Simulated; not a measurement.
# CsCrP2N7, r2SCAN: a self-consistent calculation at fixed positions

Program: an electronic-structure code (development build), plane waves with its own PAW datasets. The cell is a known structure type with other elements put in, then strained and with its atoms displaced. It was generated, and needn't be a real material.

## Input

Lengths are in Å, energies in eV and positions fractional. Keys for the starting density, mixing and convergence are left out.

```yaml
crystal:
  lattice:
    - [3.740953, 4.149918, 0.003549]
    - [3.771278, -4.177196, 0.040666]
    - [0.743748, 0.023192, -5.817157]
  atoms:
    - { symbol: Cs, position: [0.90502, 0.125426, 0.984605] }
    - { symbol: Cr, position: [0.489841, 0.514548, 0.502513] }
    - { symbol: P, position: [0.939148, 0.664258, 0.569783] }
    - { symbol: P, position: [0.364654, 0.056823, 0.430262] }
    - { symbol: "N", position: [0.663338, 0.644969, 0.76708] }
    - { symbol: "N", position: [0.359095, 0.299223, 0.235384] }
    - { symbol: "N", position: [0.851834, 0.523947, 0.313585] }
    - { symbol: "N", position: [0.470272, 0.161666, 0.659236] }
    - { symbol: "N", position: [0.163054, 0.514826, 0.71391] }
    - { symbol: "N", position: [0.453981, 0.83155, 0.288661] }
    - { symbol: "N", position: [0.016469, 0.984962, 0.494866] }
kpoints:
  mp_grid: { grid: [3, 3, 3], shift: [0.5, 0.5, 0.0] }
magnetization:
  spin_polarized: false
scf:
  occupations: { method: fermi_dirac }
  lower_state_search: "off"
hamiltonian:
  pseudopotentials: { kind: paw }
  xc: r2scan
basis:
  ecutwfc: 500
```

## Result

- Free energy: -13270.2874 eV per cell, -1206.3898 eV per atom (its zero depends on the PAW datasets)
- Energy extrapolated to zero smearing: -13270.0897 eV per cell
- Valence electrons: 68
- k-points at the start of the run: 14
- Spin: not polarised

Electrons near each atom are the smooth valence density's integral over a sphere (radii in Å: Cs 1.40, Cr 1.40, P 1.39, N 1.02). The spheres may overlap, only waves up to 11 Å⁻¹ are summed, and the values aren't ionic charges.

| Atom | Electrons |
|---|---|
| Cs 1 | 6.70 |
| Cr 2 | 13.47 |
| P 3 | 5.81 |
| P 4 | 6.76 |
| N 5 | 4.60 |
| N 6 | 4.68 |
| N 7 | 4.54 |
| N 8 | 4.81 |
| N 9 | 4.63 |
| N 10 | 4.77 |
| N 11 | 4.70 |

Long-wave Fourier components of the smooth valence density, as its integral over the cell times exp(-iG·r), in electrons:

| h k l | d, Å | Re | Im |
|---|---|---|---|
| 0 0 1 | 5.821 | -22.0 | 0.32 |
| 0 1 0 | 5.578 | -10.1 | -0.76 |
| 1 0 0 | 5.532 | -10.4 | -1.02 |
| 1 0 1 | 4.217 | 9.17 | 7.64 |
| 0 1 1 | 4.209 | 8.15 | -8.59 |
| 1 -1 0 | 4.163 | 13.4 | -2.57 |
| 0 1 -1 | 3.867 | 10.5 | -1.90 |
| 1 0 -1 | 3.831 | 12.9 | 2.29 |
| 1 1 0 | 3.728 | 3.14 | -1.35 |
| 1 -1 1 | 3.401 | -10.3 | 9.42 |
| 1 -1 -1 | 3.372 | -6.81 | 6.57 |
| 1 1 1 | 3.328 | -10.0 | -0.38 |
| 1 1 -1 | 2.980 | 0.13 | -1.38 |
| 0 0 2 | 2.911 | 1.17 | -0.05 |

This state isn't known to be the ground state.
